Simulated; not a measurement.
# NBrH4, RPBE with spin-orbit coupling: a self-consistent calculation at fixed positions

Program: an electronic-structure code (development build), plane waves with its own PAW datasets. The cell matches entry 1008127 of the Crystallography Open Database, at 1.003 times its volume per atom.

## Input

Lengths are in Å, energies in eV and positions fractional. Keys for the starting density, mixing and convergence are left out.

```yaml
crystal:
  lattice:
    - [4.003675, 0.0, 0.0]
    - [0.0, 4.003675, 0.0]
    - [0.0, 0.0, 4.003675]
  atoms:
    - { symbol: "N", position: [0.0, 0.0, 0.0] }
    - { symbol: Br, position: [0.5, 0.5, 0.5] }
    - { symbol: H, position: [0.148, 0.148, 0.148] }
    - { symbol: H, position: [0.148, 0.852, 0.852] }
    - { symbol: H, position: [0.852, 0.852, 0.148] }
    - { symbol: H, position: [0.852, 0.148, 0.852] }
kpoints:
  mp_grid: { grid: [5, 5, 5], shift: [0.5, 0.5, 0.5] }
magnetization:
  noncollinear: true
  spin_orbit: true
scf:
  occupations: { method: gaussian, width: 0.0329 }
hamiltonian:
  pseudopotentials: { kind: paw_fr }
  xc: rpbe
basis:
  ecutwfc: 420
```

## Result

- Free energy: -3242.3139 eV per cell, -540.3857 eV per atom (its zero depends on the PAW datasets)
- Energy extrapolated to zero smearing: -3242.3139 eV per cell
- Valence electrons: 16
- k-points at the start of the run: 10
- Spin: spinor wavefunctions, with every site's spin moment under 0.01 μB

Electrons near each atom are the smooth valence density's integral over a sphere (radii in Å: N 1.02, Br 1.40, H 0.66). The spheres may overlap, only waves up to 11 Å⁻¹ are summed, and the values aren't ionic charges.

| Atom | Electrons |
|---|---|
| N 1 | 5.68 |
| Br 2 | 6.14 |
| H 3 | 0.93 |
| H 4 | 0.93 |
| H 5 | 0.93 |
| H 6 | 0.93 |

Long-wave Fourier components of the smooth valence density, as its integral over the cell times exp(-iG·r), in electrons:

| h k l | d, Å | Re | Im |
|---|---|---|---|
| 0 0 1 | 4.004 | 1.24 | 0.00 |
| 0 1 0 | 4.004 | 1.24 | 0.00 |
| 1 0 0 | 4.004 | 1.24 | 0.00 |
| 0 1 1 | 2.831 | 6.64 | 0.00 |
| 0 1 -1 | 2.831 | 6.64 | 0.00 |
| 1 0 1 | 2.831 | 6.64 | 0.00 |
| 1 0 -1 | 2.831 | 6.64 | 0.00 |
| 1 1 0 | 2.831 | 6.64 | 0.00 |
| 1 -1 0 | 2.831 | 6.64 | 0.00 |
| 1 1 1 | 2.312 | 1.67 | 0.85 |
| 1 1 -1 | 2.312 | 1.67 | -0.85 |
| 1 -1 1 | 2.312 | 1.67 | -0.85 |
| 1 -1 -1 | 2.312 | 1.67 | 0.85 |
| 0 0 2 | 2.002 | 2.59 | 0.00 |

This state isn't known to be the ground state.
